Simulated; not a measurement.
# YB6, a composed functional: a self-consistent calculation at fixed positions

Program: an electronic-structure code (development build), plane waves with its own PAW datasets. The cell is strained, with displaced atoms. It was generated, and needn't be a real material.

## Input

Lengths are in Å, energies in eV and positions fractional. Keys for the starting density, mixing and convergence are left out.

```yaml
crystal:
  lattice:
    - [3.990548, -0.008449, -0.077513]
    - [-0.008449, 4.193748, 0.04708]
    - [-0.077513, 0.04708, 4.211804]
  atoms:
    - { symbol: "Y", position: [0.006913, 0.051604, 0.998541] }
    - { symbol: B, position: [0.165916, 0.538155, 0.499419] }
    - { symbol: B, position: [0.456459, 0.236931, 0.494901] }
    - { symbol: B, position: [0.806035, 0.497383, 0.470685] }
    - { symbol: B, position: [0.541323, 0.836124, 0.539426] }
    - { symbol: B, position: [0.479004, 0.505771, 0.175814] }
    - { symbol: B, position: [0.519765, 0.493253, 0.843816] }
kpoints:
  mp_grid: { grid: [5, 4, 4], shift: [0.0, 0.0, 0.0] }
magnetization:
  spin_polarized: false
scf:
  occupations: { method: fermi_dirac }
  lower_state_search: "off"
hamiltonian:
  pseudopotentials: { kind: paw }
  xc: { exchange: { slater: 0.72, rpw86: 0.28 }, correlation: pbe }
basis:
  ecutwfc: 420
```

## Result

- Free energy: -4650.0888 eV per cell, -664.2984 eV per atom (its zero depends on the PAW datasets)
- Energy extrapolated to zero smearing: -4650.0731 eV per cell
- Valence electrons: 29
- k-points at the start of the run: 42
- Spin: not polarised

Electrons near each atom are the smooth valence density's integral over a sphere (radii in Å: Y 1.40, B 1.15). The spheres may overlap, only waves up to 11 Å⁻¹ are summed, and the values aren't ionic charges.

| Atom | Electrons |
|---|---|
| Y 1 | 8.77 |
| B 2 | 3.52 |
| B 3 | 3.49 |
| B 4 | 3.65 |
| B 5 | 3.08 |
| B 6 | 3.63 |
| B 7 | 3.46 |

Long-wave Fourier components of the smooth valence density, as its integral over the cell times exp(-iG·r), in electrons:

| h k l | d, Å | Re | Im |
|---|---|---|---|
| 0 0 1 | 4.209 | 1.11 | -0.02 |
| 0 1 0 | 4.193 | -0.17 | -2.16 |
| 1 0 0 | 3.988 | 0.87 | -0.20 |
| 0 1 1 | 3.004 | 5.17 | -1.12 |
| 1 0 -1 | 2.951 | 5.16 | -0.05 |
| 0 1 -1 | 2.938 | 5.46 | -2.28 |
| 1 -1 0 | 2.895 | 5.81 | 0.99 |
| 1 1 0 | 2.885 | 4.94 | -1.40 |
| 1 0 1 | 2.842 | 4.57 | -0.47 |
| 1 -1 -1 | 2.434 | 6.15 | 1.45 |
| 1 1 -1 | 2.393 | 5.99 | -1.55 |
| 1 1 1 | 2.366 | 6.21 | -1.76 |
| 1 -1 1 | 2.339 | 5.34 | 1.26 |
| 0 0 2 | 2.104 | 5.06 | 0.13 |

This state isn't known to be the ground state.
